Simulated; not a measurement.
# I2O2Br2, RPBE: a self-consistent calculation at fixed positions

Program: an electronic-structure code (development build), plane waves with its own PAW datasets. The cell is strained, with displaced atoms. It was generated, and needn't be a real material.

## Input

Lengths are in Å, energies in eV and positions fractional. Keys for the starting density, mixing and convergence are left out.

```yaml
crystal:
  lattice:
    - [4.200797, -0.042832, -0.047282]
    - [-0.038198, 3.743003, 0.00653]
    - [-0.100999, 0.015641, 8.752585]
  atoms:
    - { symbol: I, position: [0.993336, 0.501824, 0.111306] }
    - { symbol: I, position: [0.498782, 0.991406, 0.889624] }
    - { symbol: O, position: [0.98686, 0.000635, 0.978742] }
    - { symbol: O, position: [0.492117, 0.507963, 0.020448] }
    - { symbol: Br, position: [0.994777, 0.989322, 0.339455] }
    - { symbol: Br, position: [0.494602, 0.49819, 0.664579] }
kpoints:
  mp_grid: { grid: [4, 5, 2], shift: [0.0, 0.0, 0.0] }
magnetization:
  spin_polarized: false
scf:
  occupations: { method: fermi_dirac }
  lower_state_search: "off"
hamiltonian:
  pseudopotentials: { kind: paw }
  xc: rpbe
basis:
  ecutwfc: 420
```

## Result

- Free energy: -21751.5796 eV per cell, -3625.2633 eV per atom (its zero depends on the PAW datasets)
- Energy extrapolated to zero smearing: -21751.5303 eV per cell
- Valence electrons: 60
- k-points at the start of the run: 22
- Spin: not polarised

Electrons near each atom are the smooth valence density's integral over a sphere (radii in Å: I 1.40, O 0.95, Br 1.40). The spheres may overlap, only waves up to 11 Å⁻¹ are summed, and the values aren't ionic charges.

| Atom | Electrons |
|---|---|
| I 1 | 15.10 |
| I 2 | 15.12 |
| O 3 | 5.65 |
| O 4 | 5.66 |
| Br 5 | 6.08 |
| Br 6 | 6.09 |

Long-wave Fourier components of the smooth valence density, as its integral over the cell times exp(-iG·r), in electrons:

| h k l | d, Å | Re | Im |
|---|---|---|---|
| 0 0 1 | 8.751 | 28.9 | 0.04 |
| 0 0 2 | 4.375 | 10.3 | 0.13 |
| 1 0 0 | 4.199 | -0.02 | 0.59 |
| 1 0 -1 | 3.820 | -0.67 | 21.2 |
| 1 0 1 | 3.753 | 0.36 | -20.0 |
| 0 1 0 | 3.742 | -0.03 | 1.20 |
| 0 1 1 | 3.445 | -0.08 | 10.0 |
| 0 1 -1 | 3.437 | -0.01 | -8.72 |
| 1 0 -2 | 3.065 | -0.17 | 12.6 |
| 1 0 2 | 2.996 | 0.16 | -12.1 |
| 0 0 3 | 2.917 | 3.78 | -0.07 |
| 0 1 2 | 2.849 | -0.30 | 25.9 |
| 0 1 -2 | 2.840 | 0.74 | -25.3 |
| 1 -1 0 | 2.823 | -5.55 | 0.68 |

This state isn't known to be the ground state.
